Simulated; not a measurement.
# W2Cu4S8, PBE: a self-consistent calculation at fixed positions

Program: an electronic-structure code (development build), plane waves with its own PAW datasets. The cell is disordered. It was generated, and needn't be a real material.

## Input

Lengths are in Å, energies in eV and positions fractional. Keys for the starting density, mixing and convergence are left out.

```yaml
crystal:
  lattice:
    - [6.926339, -0.142953, -0.935354]
    - [0.97752, 8.009017, -1.503006]
    - [-0.408208, 0.017855, 5.759587]
  atoms:
    - { symbol: W, position: [0.014115, 0.165727, 0.582799] }
    - { symbol: W, position: [0.656326, 0.423393, 0.309706] }
    - { symbol: Cu, position: [0.303771, 0.190508, 0.140975] }
    - { symbol: Cu, position: [0.586371, 0.595174, 0.835052] }
    - { symbol: Cu, position: [0.321196, 0.708331, 0.409639] }
    - { symbol: Cu, position: [0.904233, 0.770159, 0.184156] }
    - { symbol: S, position: [0.084064, 0.455341, 0.368809] }
    - { symbol: S, position: [0.909674, 0.672678, 0.670161] }
    - { symbol: S, position: [0.430572, 0.021244, 0.61423] }
    - { symbol: S, position: [0.655613, 0.253173, 0.803359] }
    - { symbol: S, position: [0.144697, 0.472919, 0.935984] }
    - { symbol: S, position: [0.188813, 0.873986, 0.827645] }
    - { symbol: S, position: [0.507954, 0.880455, 0.158642] }
    - { symbol: S, position: [0.931514, 0.073574, 0.042906] }
kpoints:
  mp_grid: { grid: [3, 3, 3], shift: [0.5, 0.5, 0.5] }
magnetization:
  spin_polarized: false
scf:
  occupations: { method: fermi_dirac }
  lower_state_search: "off"
hamiltonian:
  pseudopotentials: { kind: paw }
  xc: pbe
basis:
  ecutwfc: 420
```

## Result

- Free energy: -54469.6502 eV per cell, -3890.6893 eV per atom (its zero depends on the PAW datasets)
- Energy extrapolated to zero smearing: -54469.4012 eV per cell
- Valence electrons: 152
- k-points at the start of the run: 14
- Spin: not polarised

Electrons near each atom are the smooth valence density's integral over a sphere (radii in Å: W 1.40, Cu 1.40, S 1.32). The spheres may overlap, only waves up to 11 Å⁻¹ are summed, and the values aren't ionic charges.

| Atom | Electrons |
|---|---|
| W 1 | 11.68 |
| W 2 | 11.72 |
| Cu 3 | 17.99 |
| Cu 4 | 17.97 |
| Cu 5 | 18.00 |
| Cu 6 | 17.93 |
| S 7 | 4.97 |
| S 8 | 4.99 |
| S 9 | 4.95 |
| S 10 | 4.98 |
| S 11 | 4.95 |
| S 12 | 4.97 |
| S 13 | 4.96 |
| S 14 | 4.98 |

Long-wave Fourier components of the smooth valence density, as its integral over the cell times exp(-iG·r), in electrons:

| h k l | d, Å | Re | Im |
|---|---|---|---|
| 0 1 0 | 8.030 | -10.9 | 13.6 |
| 1 0 0 | 6.818 | -3.20 | -8.71 |
| 0 0 1 | 5.573 | 4.41 | -19.7 |
| 1 1 0 | 5.438 | 6.33 | -16.8 |
| 0 1 -1 | 4.987 | 0.16 | -0.17 |
| 1 -1 0 | 4.986 | 21.5 | -13.3 |
| 1 0 -1 | 4.769 | 7.44 | 14.1 |
| 1 1 -1 | 4.528 | -41.3 | -4.60 |
| 0 1 1 | 4.256 | 6.76 | -8.48 |
| 0 2 0 | 4.015 | -27.9 | -26.6 |
| 1 0 1 | 3.970 | -14.1 | 2.02 |
| 1 -1 -1 | 3.775 | 40.0 | -16.4 |
| 1 -1 1 | 3.660 | 12.9 | -16.5 |
| 1 2 0 | 3.600 | -23.0 | 21.1 |

This state isn't known to be the ground state.
